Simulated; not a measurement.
# O8Cd4Sn2, a composed functional: a self-consistent calculation at fixed positions

Program: an electronic-structure code (development build), plane waves with its own PAW datasets. The cell is disordered. It was generated, and needn't be a real material.

## Input

Lengths are in Å, energies in eV and positions fractional. Keys for the starting density, mixing and convergence are left out.

```yaml
crystal:
  lattice:
    - [6.341963, -0.162334, 0.37954]
    - [-0.061438, 5.68475, 0.12813]
    - [0.603066, 0.838307, 5.590714]
  atoms:
    - { symbol: O, position: [0.887785, 0.433899, 0.383246] }
    - { symbol: O, position: [0.470875, 0.156798, 0.686094] }
    - { symbol: O, position: [0.422963, 0.540949, 0.786435] }
    - { symbol: O, position: [0.677264, 0.98624, 0.881592] }
    - { symbol: Cd, position: [0.491059, 0.137348, 0.224732] }
    - { symbol: Cd, position: [0.781335, 0.429444, 0.813187] }
    - { symbol: Cd, position: [0.60359, 0.641502, 0.224838] }
    - { symbol: Cd, position: [0.105579, 0.069659, 0.988358] }
    - { symbol: Sn, position: [0.182543, 0.62455, 0.506642] }
    - { symbol: Sn, position: [0.828218, 0.927816, 0.486438] }
    - { symbol: O, position: [0.235649, 0.008915, 0.582988] }
    - { symbol: O, position: [0.03799, 0.23104, 0.583602] }
    - { symbol: O, position: [0.152861, 0.403144, 0.191549] }
    - { symbol: O, position: [0.40614, 0.823207, 0.91889] }
kpoints:
  mp_grid: { grid: [3, 3, 3], shift: [0.0, 0.0, 0.5] }
magnetization:
  spin_polarized: false
scf:
  occupations: { method: cold, width: 0.0747 }
  lower_state_search: "off"
hamiltonian:
  pseudopotentials: { kind: paw }
  xc: { exchange: { slater: 0.16, rpbe: 0.84 }, correlation: lyp }
total_charge: 1
basis:
  ecutwfc: 420
```

## Result

- Free energy: -49418.8854 eV per cell, -3529.9204 eV per atom (its zero depends on the PAW datasets)
- Energy extrapolated to zero smearing: -49418.8834 eV per cell
- Valence electrons: 155
- k-points at the start of the run: 14
- Spin: not polarised

Electrons near each atom are the smooth valence density's integral over a sphere (radii in Å: O 0.95, Cd 1.40, Sn 1.40). The spheres may overlap, only waves up to 11 Å⁻¹ are summed, and the values aren't ionic charges.

| Atom | Electrons |
|---|---|
| O 1 | 5.42 |
| O 2 | 5.30 |
| O 3 | 5.33 |
| O 4 | 5.42 |
| Cd 5 | 18.60 |
| Cd 6 | 18.66 |
| Cd 7 | 18.68 |
| Cd 8 | 18.54 |
| Sn 9 | 12.10 |
| Sn 10 | 12.08 |
| O 11 | 5.42 |
| O 12 | 5.48 |
| O 13 | 5.35 |
| O 14 | 5.31 |

Long-wave Fourier components of the smooth valence density, as its integral over the cell times exp(-iG·r), in electrons:

| h k l | d, Å | Re | Im |
|---|---|---|---|
| 1 0 0 | 6.260 | -8.19 | 6.46 |
| 0 1 0 | 5.594 | 4.68 | -10.3 |
| 0 0 1 | 5.523 | 3.14 | -4.18 |
| 1 0 1 | 4.540 | -12.0 | 17.2 |
| 0 1 1 | 4.331 | 13.4 | -11.2 |
| 1 -1 0 | 4.310 | 3.79 | -6.29 |
| 1 1 0 | 4.045 | -3.44 | -23.0 |
| 1 0 -1 | 3.832 | -9.13 | -15.7 |
| 1 1 1 | 3.709 | 13.9 | -8.45 |
| 0 1 -1 | 3.624 | 1.59 | -7.47 |
| 1 -1 -1 | 3.430 | 7.04 | 3.71 |
| 1 -1 1 | 3.366 | 14.3 | -17.0 |
| 2 0 0 | 3.130 | 2.11 | -16.0 |
| 1 1 -1 | 2.947 | -4.31 | -41.0 |

This state isn't known to be the ground state.
